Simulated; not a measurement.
# Ir3Hf, HSE06: a self-consistent calculation at fixed positions

Program: an electronic-structure code (development build), plane waves with its own PAW datasets. The cell matches entry 1537853 of the Crystallography Open Database, at 1.026 times its volume per atom.

## Input

Lengths are in Å, energies in eV and positions fractional. Keys for the starting density, mixing and convergence are left out.

```yaml
crystal:
  lattice:
    - [3.9693, 0.0, 0.0]
    - [0.0, 3.9693, 0.0]
    - [0.0, 0.0, 3.9693]
  atoms:
    - { symbol: Ir, position: [0.0, 0.5, 0.5] }
    - { symbol: Ir, position: [0.5, 0.0, 0.5] }
    - { symbol: Ir, position: [0.5, 0.5, 0.0] }
    - { symbol: Hf, position: [0.0, 0.0, 0.0] }
kpoints:
  mp_grid: { grid: [3, 3, 3], shift: [0, 0, 0] }
magnetization:
  spin_polarized: false
scf:
  occupations: { method: fermi_dirac }
hamiltonian:
  pseudopotentials: { kind: paw }
  xc: hse06
basis:
  ecutwfc: 420
```

## Result

The hybrid ran on the mesh above. Its free energy and density were then corrected to a 5×5×5 mesh, by adding the change that a PBE run showed between the two meshes.

- Free energy: -51536.0107 eV per cell, -12884.0027 eV per atom (its zero depends on the PAW datasets)
- Valence electrons: 77
- k-points at the start of the run: 4
- Spin: not polarised

Electrons near each atom are the smooth valence density's integral over a sphere (radii in Å: Ir 1.40, Hf 1.40). The spheres may overlap, only waves up to 11 Å⁻¹ are summed, and the values aren't ionic charges.

| Atom | Electrons |
|---|---|
| Ir 1 | 16.12 |
| Ir 2 | 16.12 |
| Ir 3 | 16.12 |
| Hf 4 | 24.19 |

Long-wave Fourier components of the smooth valence density, as its integral over the cell times exp(-iG·r), in electrons:

| h k l | d, Å | Re | Im |
|---|---|---|---|
| 0 0 1 | 3.969 | 7.86 | 0.00 |
| 0 1 0 | 3.969 | 7.86 | 0.00 |
| 1 0 0 | 3.969 | 7.86 | 0.00 |
| 0 1 1 | 2.807 | 7.31 | 0.00 |
| 0 1 -1 | 2.807 | 7.31 | 0.00 |
| 1 0 1 | 2.807 | 7.31 | 0.00 |
| 1 0 -1 | 2.807 | 7.31 | 0.00 |
| 1 1 0 | 2.807 | 7.31 | 0.00 |
| 1 -1 0 | 2.807 | 7.31 | 0.00 |
| 1 1 1 | 2.292 | 35.2 | 0.00 |
| 1 1 -1 | 2.292 | 35.2 | 0.00 |
| 1 -1 1 | 2.292 | 35.2 | 0.00 |
| 1 -1 -1 | 2.292 | 35.2 | 0.00 |
| 0 0 2 | 1.985 | 28.7 | 0.00 |

This state isn't known to be the ground state.
